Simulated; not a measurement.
# O2LiTa, a composed functional: a self-consistent calculation at fixed positions

Program: an electronic-structure code (development build), plane waves with its own PAW datasets. The cell is a known structure type with other elements put in, at an estimated volume. It was generated, and needn't be a real material.

## Input

Lengths are in Å, energies in eV and positions fractional. Keys for the starting density, mixing and convergence are left out.

```yaml
crystal:
  lattice:
    - [3.012889, 0.0, 0.0]
    - [-1.506445, 2.609239, 0.0]
    - [0.0, -1.739489, 4.995902]
  atoms:
    - { symbol: O, position: [0.2416, 0.4832, 0.7248] }
    - { symbol: O, position: [0.7584, 0.5168, 0.2752] }
    - { symbol: Li, position: [0.0, 0.0, 0.0] }
    - { symbol: Ta, position: [0.5, 0.0, 0.5] }
kpoints:
  mp_grid: { grid: [5, 5, 2], shift: [0, 0, 0] }
magnetization:
  spin_polarized: false
scf:
  occupations: { method: fermi_dirac }
hamiltonian:
  pseudopotentials: { kind: paw }
  xc:
    exchange: hjs_pbesol
    correlation: pbesol
    exx: { coeff: 0.308, omega: 0.297 }
basis:
  ecutwfc: 420
```

## Result

The hybrid ran on the mesh above. Its free energy and density were then corrected to a 7×7×4 mesh, by adding the change that a PBEsol run showed between the two meshes.

- Free energy: -11179.7715 eV per cell, -2794.9429 eV per atom (its zero depends on the PAW datasets)
- Valence electrons: 28
- k-points at the start of the run: 18
- Spin: not polarised

Electrons near each atom are the smooth valence density's integral over a sphere (radii in Å: O 0.95, Li 1.40, Ta 1.40). The spheres may overlap, only waves up to 11 Å⁻¹ are summed, and the values aren't ionic charges.

| Atom | Electrons |
|---|---|
| O 1 | 5.86 |
| O 2 | 5.86 |
| Li 3 | 3.02 |
| Ta 4 | 11.91 |

Long-wave Fourier components of the smooth valence density, as its integral over the cell times exp(-iG·r), in electrons:

| h k l | d, Å | Re | Im |
|---|---|---|---|
| 0 0 1 | 4.996 | -9.17 | 0.00 |
| 0 1 -1 | 2.571 | -3.23 | 0.00 |
| 1 0 0 | 2.571 | -3.24 | 0.00 |
| 1 -1 0 | 2.571 | -3.24 | 0.00 |
| 0 0 2 | 2.498 | -0.60 | 0.00 |
| 0 1 0 | 2.464 | -0.99 | 0.00 |
| 1 0 -1 | 2.464 | -0.98 | 0.00 |
| 1 -1 1 | 2.464 | -0.98 | 0.00 |
| 0 1 -2 | 2.141 | 12.0 | 0.00 |
| 1 -1 -1 | 2.141 | 12.0 | 0.00 |
| 1 0 1 | 2.141 | 12.0 | 0.00 |
| 0 1 1 | 1.968 | -0.41 | 0.00 |
| 1 -1 2 | 1.968 | -0.42 | 0.00 |
| 1 0 -2 | 1.968 | -0.42 | 0.00 |

This state isn't known to be the ground state.
